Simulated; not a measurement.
# Zn2Te7PCa2, r2SCAN: a self-consistent calculation at fixed positions

Program: an electronic-structure code (development build), plane waves with its own PAW datasets. The cell is a crystal's, with a point defect. It was generated, and needn't be a real material.

## Input

Lengths are in Å, energies in eV and positions fractional. Keys for the starting density, mixing and convergence are left out.

```yaml
crystal:
  lattice:
    - [-0.001143, 6.815585, 0.020945]
    - [6.739824, -0.001143, 0.009447]
    - [3.359568, 3.385555, -7.12919]
  atoms:
    - { symbol: Zn, position: [0.017108, 0.993329, 0.965803] }
    - { symbol: Zn, position: [0.745034, 0.254613, 0.514095] }
    - { symbol: Te, position: [0.230041, 0.350957, 0.820662] }
    - { symbol: Te, position: [0.109191, 0.167286, 0.321615] }
    - { symbol: Te, position: [0.901004, 0.835512, 0.834533] }
    - { symbol: Te, position: [0.572486, 0.503794, 0.30398] }
    - { symbol: P, position: [0.511819, 0.875859, 0.678655] }
    - { symbol: Te, position: [0.635784, 0.067386, 0.20046] }
    - { symbol: Te, position: [0.830936, 0.418155, 0.670077] }
    - { symbol: Te, position: [0.165931, 0.75035, 0.191795] }
    - { symbol: Ca, position: [0.515031, 0.500107, 0.990609] }
    - { symbol: Ca, position: [0.252333, 0.755472, 0.496724] }
kpoints:
  mp_grid: { grid: [3, 3, 3], shift: [0.0, 0.5, 0.0] }
magnetization:
  spin_polarized: false
scf:
  occupations: { method: fermi_dirac }
  lower_state_search: "off"
hamiltonian:
  pseudopotentials: { kind: paw }
  xc: r2scan
basis:
  ecutwfc: 500
```

## Result

- Free energy: -60018.3490 eV per cell, -5001.5291 eV per atom (its zero depends on the PAW datasets)
- Energy extrapolated to zero smearing: -60018.1962 eV per cell
- Valence electrons: 161
- k-points at the start of the run: 14
- Spin: not polarised

Electrons near each atom are the smooth valence density's integral over a sphere (radii in Å: Zn 1.40, Te 1.40, P 1.39, Ca 1.40). The spheres may overlap, only waves up to 11 Å⁻¹ are summed, and the values aren't ionic charges.

| Atom | Electrons |
|---|---|
| Zn 1 | 11.90 |
| Zn 2 | 11.60 |
| Te 3 | 14.16 |
| Te 4 | 14.10 |
| Te 5 | 14.31 |
| Te 6 | 14.11 |
| P 7 | 4.07 |
| Te 8 | 14.06 |
| Te 9 | 14.23 |
| Te 10 | 14.11 |
| Ca 11 | 8.59 |
| Ca 12 | 8.61 |

Long-wave Fourier components of the smooth valence density, as its integral over the cell times exp(-iG·r), in electrons:

| h k l | d, Å | Re | Im |
|---|---|---|---|
| 0 0 1 | 7.144 | 2.99 | -8.06 |
| 1 0 0 | 6.166 | 13.9 | 4.59 |
| 1 0 1 | 6.137 | -2.95 | 9.74 |
| 0 1 0 | 6.102 | -2.23 | -8.82 |
| 0 1 1 | 6.089 | 13.7 | 1.77 |
| 1 -1 0 | 4.793 | 8.52 | -5.33 |
| 1 1 1 | 4.792 | -7.03 | 3.17 |
| 1 1 0 | 3.991 | 34.6 | 2.30 |
| 1 -1 -1 | 3.985 | 33.2 | -6.87 |
| 1 -1 1 | 3.976 | 30.8 | 8.76 |
| 1 1 2 | 3.968 | 25.7 | -8.88 |
| 1 0 -1 | 3.915 | 14.1 | -25.6 |
| 0 1 -1 | 3.895 | 9.54 | 23.5 |
| 1 0 2 | 3.893 | 13.9 | 12.5 |

This state isn't known to be the ground state.
